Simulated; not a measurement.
# Yb4Ge4Ir2, PBE: a self-consistent calculation at fixed positions

Program: an electronic-structure code (development build), plane waves with its own PAW datasets. The cell is strained, with displaced atoms. It was generated, and needn't be a real material.

## Input

Lengths are in Å, energies in eV and positions fractional. Keys for the starting density, mixing and convergence are left out.

```yaml
crystal:
  lattice:
    - [0.018432, 4.040098, -0.10877]
    - [5.306621, -1.99766, -0.023748]
    - [-0.480134, 2.249728, -9.04024]
  atoms:
    - { symbol: Yb, position: [0.162804, 0.273841, 0.900709] }
    - { symbol: Yb, position: [0.81479, 0.760732, 0.109335] }
    - { symbol: Ge, position: [0.380862, 0.259823, 0.551863] }
    - { symbol: Ge, position: [0.65708, 0.722198, 0.44957] }
    - { symbol: Ge, position: [0.495959, 0.838485, 0.892461] }
    - { symbol: Ge, position: [0.550978, 0.166676, 0.11846] }
    - { symbol: Ir, position: [0.243332, 0.876083, 0.342205] }
    - { symbol: Ir, position: [0.778934, 0.125838, 0.674112] }
    - { symbol: Yb, position: [0.988638, 0.705944, 0.680164] }
    - { symbol: Yb, position: [0.009709, 0.31729, 0.336352] }
kpoints:
  mp_grid: { grid: [5, 4, 2], shift: [0.0, 0.5, 0.5] }
magnetization:
  spin_polarized: false
scf:
  occupations: { method: fermi_dirac }
  lower_state_search: "off"
hamiltonian:
  pseudopotentials: { kind: paw }
  xc: pbe
basis:
  ecutwfc: 420
```

## Result

- Free energy: -96236.5842 eV per cell, -9623.6584 eV per atom (its zero depends on the PAW datasets)
- Energy extrapolated to zero smearing: -96236.3348 eV per cell
- Valence electrons: 186
- k-points at the start of the run: 20
- Spin: not polarised

Electrons near each atom are the smooth valence density's integral over a sphere (radii in Å: Yb 1.40, Ge 1.40, Ir 1.40). The spheres may overlap, only waves up to 11 Å⁻¹ are summed, and the values aren't ionic charges.

| Atom | Electrons |
|---|---|
| Yb 1 | 22.18 |
| Yb 2 | 22.15 |
| Ge 3 | 13.41 |
| Ge 4 | 13.46 |
| Ge 5 | 13.28 |
| Ge 6 | 13.23 |
| Ir 7 | 16.25 |
| Ir 8 | 16.21 |
| Yb 9 | 22.20 |
| Yb 10 | 22.17 |

Long-wave Fourier components of the smooth valence density, as its integral over the cell times exp(-iG·r), in electrons:

| h k l | d, Å | Re | Im |
|---|---|---|---|
| 0 0 1 | 8.983 | -6.46 | 0.22 |
| 0 1 0 | 5.312 | 14.0 | 0.73 |
| 0 1 -1 | 4.655 | 5.59 | 0.07 |
| 0 1 1 | 4.494 | 9.14 | 0.44 |
| 0 0 2 | 4.491 | -2.71 | 2.58 |
| 1 0 1 | 3.732 | -3.15 | 5.10 |
| 1 -1 1 | 3.727 | 7.21 | 10.0 |
| 1 0 0 | 3.680 | 21.2 | 6.01 |
| 1 -1 0 | 3.633 | 9.95 | 4.52 |
| 0 1 -2 | 3.500 | -19.8 | 3.25 |
| 0 1 2 | 3.364 | 15.0 | -8.74 |
| 1 -1 2 | 3.278 | -20.0 | -1.83 |
| 1 0 2 | 3.252 | 14.4 | 1.39 |
| 1 0 -1 | 3.151 | -12.7 | -0.62 |

This state isn't known to be the ground state.
